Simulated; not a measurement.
# F6AuO2C, r2SCAN: a self-consistent calculation at fixed positions

Program: an electronic-structure code (development build), plane waves with its own PAW datasets. The cell is a crystal's, with a point defect. It was generated, and needn't be a real material.

## Input

Lengths are in Å, energies in eV and positions fractional. Keys for the starting density, mixing and convergence are left out.

```yaml
crystal:
  lattice:
    - [5.008494, 0.005221, 0.003988]
    - [-1.052789, 5.053992, 0.011414]
    - [-0.053269, -1.044847, 5.017801]
  atoms:
    - { symbol: F, position: [0.316389, 0.956747, 0.208123] }
    - { symbol: F, position: [0.714083, 0.076825, 0.802511] }
    - { symbol: Au, position: [0.006795, 0.011077, 0.993165] }
    - { symbol: F, position: [0.229565, 0.331321, 0.910476] }
    - { symbol: F, position: [0.774919, 0.679307, 0.095067] }
    - { symbol: O, position: [0.448373, 0.555306, 0.421308] }
    - { symbol: O, position: [0.535902, 0.426827, 0.553682] }
    - { symbol: F, position: [0.081271, 0.766774, 0.680941] }
    - { symbol: F, position: [0.937455, 0.257267, 0.328125] }
    - { symbol: C, position: [0.287917, 0.091374, 0.557798] }
kpoints:
  mp_grid: { grid: [4, 4, 4], shift: [0.0, 0.5, 0.5] }
magnetization:
  spin_polarized: false
scf:
  occupations: { method: cold, width: 0.1492 }
  lower_state_search: "off"
hamiltonian:
  pseudopotentials: { kind: paw }
  xc: r2scan
total_charge: 2
basis:
  ecutwfc: 500
```

## Result

- Free energy: -19393.3962 eV per cell, -1939.3396 eV per atom (its zero depends on the PAW datasets)
- Energy extrapolated to zero smearing: -19393.3799 eV per cell
- Valence electrons: 75
- k-points at the start of the run: 32
- Spin: not polarised

Electrons near each atom are the smooth valence density's integral over a sphere (radii in Å: F 0.96, Au 1.40, O 0.95, C 1.06). The spheres may overlap, only waves up to 11 Å⁻¹ are summed, and the values aren't ionic charges.

| Atom | Electrons |
|---|---|
| F 1 | 6.58 |
| F 2 | 6.62 |
| Au 3 | 18.20 |
| F 4 | 6.58 |
| F 5 | 6.50 |
| O 6 | 5.79 |
| O 7 | 5.84 |
| F 8 | 6.56 |
| F 9 | 6.51 |
| C 10 | 2.73 |

Long-wave Fourier components of the smooth valence density, as its integral over the cell times exp(-iG·r), in electrons:

| h k l | d, Å | Re | Im |
|---|---|---|---|
| 0 0 1 | 5.020 | 12.1 | 0.78 |
| 0 1 0 | 4.951 | 14.4 | -4.19 |
| 1 0 0 | 4.898 | 13.9 | -3.96 |
| 0 1 -1 | 3.945 | 16.5 | -1.47 |
| 1 -1 0 | 3.915 | 18.7 | -1.81 |
| 1 0 -1 | 3.600 | 16.8 | 0.57 |
| 1 0 1 | 3.419 | 16.3 | 3.78 |
| 1 -1 1 | 3.281 | 13.2 | 2.68 |
| 0 1 1 | 3.216 | 17.1 | 2.50 |
| 1 1 0 | 3.167 | 13.7 | -2.05 |
| 1 -1 -1 | 2.924 | 11.7 | 2.10 |
| 1 1 -1 | 2.899 | 14.5 | -2.56 |
| 0 0 2 | 2.510 | 5.29 | 1.41 |
| 1 1 1 | 2.502 | -23.1 | 2.88 |

This state isn't known to be the ground state.
